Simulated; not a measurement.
# GdSi2Mg3, PBE: a self-consistent calculation at fixed positions

Program: an electronic-structure code (development build), plane waves with its own PAW datasets. The cell is a known structure type with other elements put in, then strained and with its atoms displaced. It was generated, and needn't be a real material.

## Input

Lengths are in Å, energies in eV and positions fractional. Keys for the starting density, mixing and convergence are left out.

```yaml
crystal:
  lattice:
    - [5.956634, 0.001061, 0.001037]
    - [-2.977398, 5.163753, -0.001709]
    - [0.000571, -0.000757, 3.278782]
  atoms:
    - { symbol: Gd, position: [0.991379, 0.999161, 0.025874] }
    - { symbol: Si, position: [0.327197, 0.663273, 0.998053] }
    - { symbol: Si, position: [0.666416, 0.338376, 0.002691] }
    - { symbol: Mg, position: [0.489535, 0.995352, 0.470094] }
    - { symbol: Mg, position: [0.483966, 0.501379, 0.517771] }
    - { symbol: Mg, position: [0.992495, 0.486431, 0.499344] }
kpoints:
  mp_grid: { grid: [4, 4, 6], shift: [0.0, 0.5, 0.0] }
magnetization:
  spin_polarized: false
scf:
  occupations: { method: fermi_dirac }
  lower_state_search: "off"
hamiltonian:
  pseudopotentials: { kind: paw }
  xc: pbe
basis:
  ecutwfc: 420
```

## Result

- Free energy: -16365.2129 eV per cell, -2727.5355 eV per atom (its zero depends on the PAW datasets)
- Energy extrapolated to zero smearing: -16364.7966 eV per cell
- Valence electrons: 56
- k-points at the start of the run: 48
- Spin: not polarised

Electrons near each atom are the smooth valence density's integral over a sphere (radii in Å: Gd 1.40, Si 1.40, Mg 1.40). The spheres may overlap, only waves up to 11 Å⁻¹ are summed, and the values aren't ionic charges.

| Atom | Electrons |
|---|---|
| Gd 1 | 15.90 |
| Si 2 | 3.76 |
| Si 3 | 3.68 |
| Mg 4 | 9.60 |
| Mg 5 | 9.65 |
| Mg 6 | 9.65 |

Long-wave Fourier components of the smooth valence density, as its integral over the cell times exp(-iG·r), in electrons:

| h k l | d, Å | Re | Im |
|---|---|---|---|
| 0 1 0 | 5.164 | 3.10 | -0.32 |
| 1 0 0 | 5.161 | 3.32 | -0.30 |
| 1 -1 0 | 5.159 | 3.18 | 1.62 |
| 0 0 1 | 3.279 | -8.02 | -2.43 |
| 1 1 0 | 2.981 | 5.69 | -0.31 |
| 1 -2 0 | 2.980 | 5.63 | -1.24 |
| 2 -1 0 | 2.978 | 5.70 | 0.35 |
| 0 1 -1 | 2.769 | 15.7 | 4.00 |
| 1 -1 1 | 2.768 | 15.5 | 0.20 |
| 1 0 1 | 2.768 | 15.6 | 0.23 |
| 0 1 1 | 2.767 | 15.7 | -3.21 |
| 1 0 -1 | 2.767 | 15.3 | 2.39 |
| 1 -1 -1 | 2.767 | 15.7 | -0.82 |
| 0 2 0 | 2.582 | 28.3 | 1.48 |

This state isn't known to be the ground state.
